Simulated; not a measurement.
# Ca2IP, r2SCAN: a self-consistent calculation at fixed positions

Program: an electronic-structure code (development build), plane waves with its own PAW datasets. The cell matches entry 1538036 of the Crystallography Open Database, at 1.001 times its volume per atom.

## Input

Lengths are in Å, energies in eV and positions fractional. Keys for the starting density, mixing and convergence are left out.

```yaml
crystal:
  lattice:
    - [4.31145, 0.0, 0.0]
    - [-2.155725, 3.733826, 0.0]
    - [-2.155725, 1.244609, 7.399159]
  atoms:
    - { symbol: Ca, position: [0.2297, 0.7703, 0.6891] }
    - { symbol: Ca, position: [0.7703, 0.2297, 0.3109] }
    - { symbol: I, position: [0.0, 0.0, 0.0] }
    - { symbol: P, position: [0.5, 0.5, 0.5] }
kpoints:
  mp_grid: { grid: [5, 5, 3], shift: [0.5, 0.5, 0.5] }
magnetization:
  spin_polarized: false
scf:
  occupations: { method: fermi_dirac }
  lower_state_search: "off"
hamiltonian:
  pseudopotentials: { kind: paw }
  xc: r2scan
basis:
  ecutwfc: 500
```

## Result

- Free energy: -11937.1027 eV per cell, -2984.2757 eV per atom (its zero depends on the PAW datasets)
- Energy extrapolated to zero smearing: -11937.1027 eV per cell
- Valence electrons: 42
- k-points at the start of the run: 24
- Spin: not polarised

Electrons near each atom are the smooth valence density's integral over a sphere (radii in Å: Ca 1.40, I 1.40, P 1.39). The spheres may overlap, only waves up to 11 Å⁻¹ are summed, and the values aren't ionic charges.

| Atom | Electrons |
|---|---|
| Ca 1 | 8.41 |
| Ca 2 | 8.41 |
| I 3 | 15.16 |
| P 4 | 4.58 |

Long-wave Fourier components of the smooth valence density, as its integral over the cell times exp(-iG·r), in electrons:

| h k l | d, Å | Re | Im |
|---|---|---|---|
| 0 0 1 | 7.399 | 4.35 | 0.00 |
| 0 0 2 | 3.700 | 5.32 | 0.00 |
| 1 0 0 | 3.682 | 10.7 | 0.00 |
| 1 -1 -1 | 3.682 | 10.7 | 0.00 |
| 0 1 0 | 3.682 | 10.7 | 0.00 |
| 0 1 1 | 3.539 | 1.91 | 0.00 |
| 1 0 -1 | 3.539 | 1.91 | 0.00 |
| 1 -1 0 | 3.539 | 1.91 | 0.00 |
| 1 0 1 | 3.098 | 22.4 | 0.00 |
| 1 -1 -2 | 3.098 | 22.4 | 0.00 |
| 0 1 -1 | 3.098 | 22.4 | 0.00 |
| 0 1 2 | 2.857 | 14.5 | 0.00 |
| 1 0 -2 | 2.857 | 14.5 | 0.00 |
| 1 -1 1 | 2.857 | 14.5 | 0.00 |

This state isn't known to be the ground state.
